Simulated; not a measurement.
# Br8AsGa2, PBEsol with spin-orbit coupling: a self-consistent calculation at fixed positions

Program: an electronic-structure code (development build), plane waves with its own PAW datasets. The cell is a known structure type with other elements put in, at an estimated volume. It was generated, and needn't be a real material.

## Input

Lengths are in Å, energies in eV and positions fractional. Keys for the starting density, mixing and convergence are left out.

```yaml
crystal:
  lattice:
    - [6.324266, 4.031158, 0.0]
    - [6.324266, -4.031158, 0.0]
    - [0.561367, 0.0, -7.180862]
  atoms:
    - { symbol: Br, position: [0.32913, 0.90189, 0.84934] }
    - { symbol: Br, position: [0.09811, 0.67087, 0.15066] }
    - { symbol: Br, position: [0.67087, 0.09811, 0.15066] }
    - { symbol: Br, position: [0.90189, 0.32913, 0.84934] }
    - { symbol: Br, position: [0.38762, 0.38762, 0.7043] }
    - { symbol: Br, position: [0.61238, 0.61238, 0.2957] }
    - { symbol: As, position: [0.0, 0.0, 0.0] }
    - { symbol: Br, position: [0.166, 0.166, 0.3671] }
    - { symbol: Br, position: [0.834, 0.834, 0.6329] }
    - { symbol: Ga, position: [0.21083, 0.21083, 0.6681] }
    - { symbol: Ga, position: [0.78917, 0.78917, 0.3319] }
kpoints:
  mp_grid: { grid: [3, 3, 3], shift: [0.0, 0.0, 0.0] }
magnetization:
  noncollinear: true
  spin_orbit: true
scf:
  occupations: { method: fermi_dirac, width: 0.0218 }
hamiltonian:
  pseudopotentials: { kind: paw_fr }
  xc: pbesol
basis:
  ecutwfc: 420
```

## Result

- Free energy: -34200.1017 eV per cell, -3109.1002 eV per atom (its zero depends on the PAW datasets)
- Energy extrapolated to zero smearing: -34200.0962 eV per cell
- Valence electrons: 97
- k-points at the start of the run: 10
- Spin: spinor wavefunctions, with every site's spin moment under 0.01 μB

Electrons near each atom are the smooth valence density's integral over a sphere (radii in Å: Br 1.40, As 1.40, Ga 1.40). The spheres may overlap, only waves up to 11 Å⁻¹ are summed, and the values aren't ionic charges.

| Atom | Electrons |
|---|---|
| Br 1 | 6.13 |
| Br 2 | 6.13 |
| Br 3 | 6.13 |
| Br 4 | 6.13 |
| Br 5 | 6.08 |
| Br 6 | 6.08 |
| As 7 | 14.00 |
| Br 8 | 6.09 |
| Br 9 | 6.09 |
| Ga 10 | 12.26 |
| Ga 11 | 12.26 |

Long-wave Fourier components of the smooth valence density, as its integral over the cell times exp(-iG·r), in electrons:

| h k l | d, Å | Re | Im |
|---|---|---|---|
| 0 0 1 | 7.181 | 4.36 | 0.00 |
| 1 0 0 | 6.793 | 20.2 | 0.00 |
| 0 1 0 | 6.793 | 20.2 | 0.00 |
| 1 1 0 | 6.305 | -8.23 | 0.00 |
| 0 1 1 | 5.042 | 31.6 | 0.00 |
| 1 0 1 | 5.042 | 31.6 | 0.00 |
| 1 1 1 | 4.932 | 35.0 | 0.00 |
| 0 1 -1 | 4.834 | -10.0 | 0.00 |
| 1 0 -1 | 4.834 | -10.0 | 0.00 |
| 1 1 -1 | 4.565 | 16.7 | 0.00 |
| 1 -1 0 | 4.031 | 34.0 | 0.00 |
| 2 1 0 | 3.727 | -7.69 | 0.00 |
| 1 2 0 | 3.727 | -7.69 | 0.00 |
| 0 0 2 | 3.590 | -10.7 | 0.00 |

A later search on this cell and these settings reached a lower state, so the state above isn't the ground state.
